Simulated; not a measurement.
# Al4Cu2Mg2Ca2Ni2Ge2H2, a composed functional: a self-consistent calculation at fixed positions

Program: an electronic-structure code (development build), plane waves with its own PAW datasets. The cell is a stack of two films. It was generated, and needn't be a real material.

## Input

Lengths are in Å, energies in eV and positions fractional. Keys for the starting density, mixing and convergence are left out.

```yaml
crystal:
  lattice:
    - [3.947765, -0.053612, 0.035489]
    - [-0.873183, -8.553079, -0.023738]
    - [0.07441, 0.014481, 8.523975]
  atoms:
    - { symbol: Al, position: [0.357509, 0.751853, 0.102647] }
    - { symbol: Al, position: [0.609865, 0.280659, 0.074652] }
    - { symbol: Al, position: [0.826623, 0.706827, 0.354988] }
    - { symbol: Al, position: [0.582072, 0.180883, 0.387372] }
    - { symbol: Cu, position: [0.763127, 0.571104, 0.092464], spin: 1.0 }
    - { symbol: Cu, position: [0.434576, 0.891306, 0.378856], spin: 1.0 }
    - { symbol: Mg, position: [0.212956, 0.436485, 0.280578] }
    - { symbol: Mg, position: [0.98467, 0.015797, 0.177843] }
    - { symbol: Ca, position: [0.556682, 0.384947, 0.686727] }
    - { symbol: Ca, position: [0.062424, 0.044031, 0.769577] }
    - { symbol: Ni, position: [0.068944, 0.665796, 0.833593], spin: 2.0 }
    - { symbol: Ni, position: [0.56507, 0.774535, 0.616878], spin: 2.0 }
    - { symbol: Ge, position: [0.549045, 0.775894, 0.898764] }
    - { symbol: Ge, position: [0.069177, 0.644068, 0.558463] }
    - { symbol: H, position: [0.071826, 0.265067, 0.623341] }
    - { symbol: H, position: [0.560538, 0.165224, 0.837329] }
kpoints:
  mp_grid: { grid: [5, 2, 2], shift: [0.5, 0.0, 0.5] }
magnetization:
  spin_polarized: true
scf:
  occupations: { method: fermi_dirac }
hamiltonian:
  pseudopotentials: { kind: paw }
  xc: { exchange: slater, correlation: lyp }
basis:
  ecutwfc: 420
```

## Result

- Free energy: -42209.3973 eV per cell, -2638.0873 eV per atom (its zero depends on the PAW datasets)
- Energy extrapolated to zero smearing: -42209.2603 eV per cell
- Valence electrons: 156
- k-points at the start of the run: 10
- Spin: collinear, with every site's spin moment under 0.01 μB

Electrons near each atom are the smooth valence density's integral over a sphere (radii in Å: Al 1.40, Cu 1.40, Mg 1.40, Ca 1.40, Ni 1.38, Ge 1.40, H 0.66). The spheres may overlap, only waves up to 11 Å⁻¹ are summed, and the values aren't ionic charges.

| Atom | Electrons |
|---|---|
| Al 1 | 2.89 |
| Al 2 | 1.89 |
| Al 3 | 2.57 |
| Al 4 | 1.91 |
| Cu 5 | 18.73 |
| Cu 6 | 18.67 |
| Mg 7 | 8.92 |
| Mg 8 | 8.90 |
| Ca 9 | 8.47 |
| Ca 10 | 8.43 |
| Ni 11 | 17.89 |
| Ni 12 | 17.84 |
| Ge 13 | 13.70 |
| Ge 14 | 13.42 |
| H 15 | 0.60 |
| H 16 | 0.61 |

Long-wave Fourier components of the smooth valence density, as its integral over the cell times exp(-iG·r), in electrons:

| h k l | d, Å | Re | Im |
|---|---|---|---|
| 0 1 0 | 8.564 | -11.5 | 60.4 |
| 0 0 1 | 8.523 | -3.34 | 11.6 |
| 0 1 -1 | 6.053 | 5.43 | 1.74 |
| 0 1 1 | 6.030 | -29.4 | -8.72 |
| 0 2 0 | 4.282 | -7.52 | -7.14 |
| 0 0 2 | 4.261 | -10.8 | -4.01 |
| 1 0 0 | 3.932 | -6.63 | 2.19 |
| 0 2 -1 | 3.832 | -5.71 | 12.5 |
| 0 1 -2 | 3.821 | 0.44 | -4.34 |
| 0 2 1 | 3.821 | 24.6 | -58.1 |
| 0 1 2 | 3.809 | -13.8 | 35.8 |
| 1 -1 0 | 3.699 | -9.45 | 2.61 |
| 1 0 1 | 3.594 | 15.2 | 18.6 |
| 1 0 -1 | 3.547 | 15.3 | 15.2 |

This state isn't known to be the ground state.
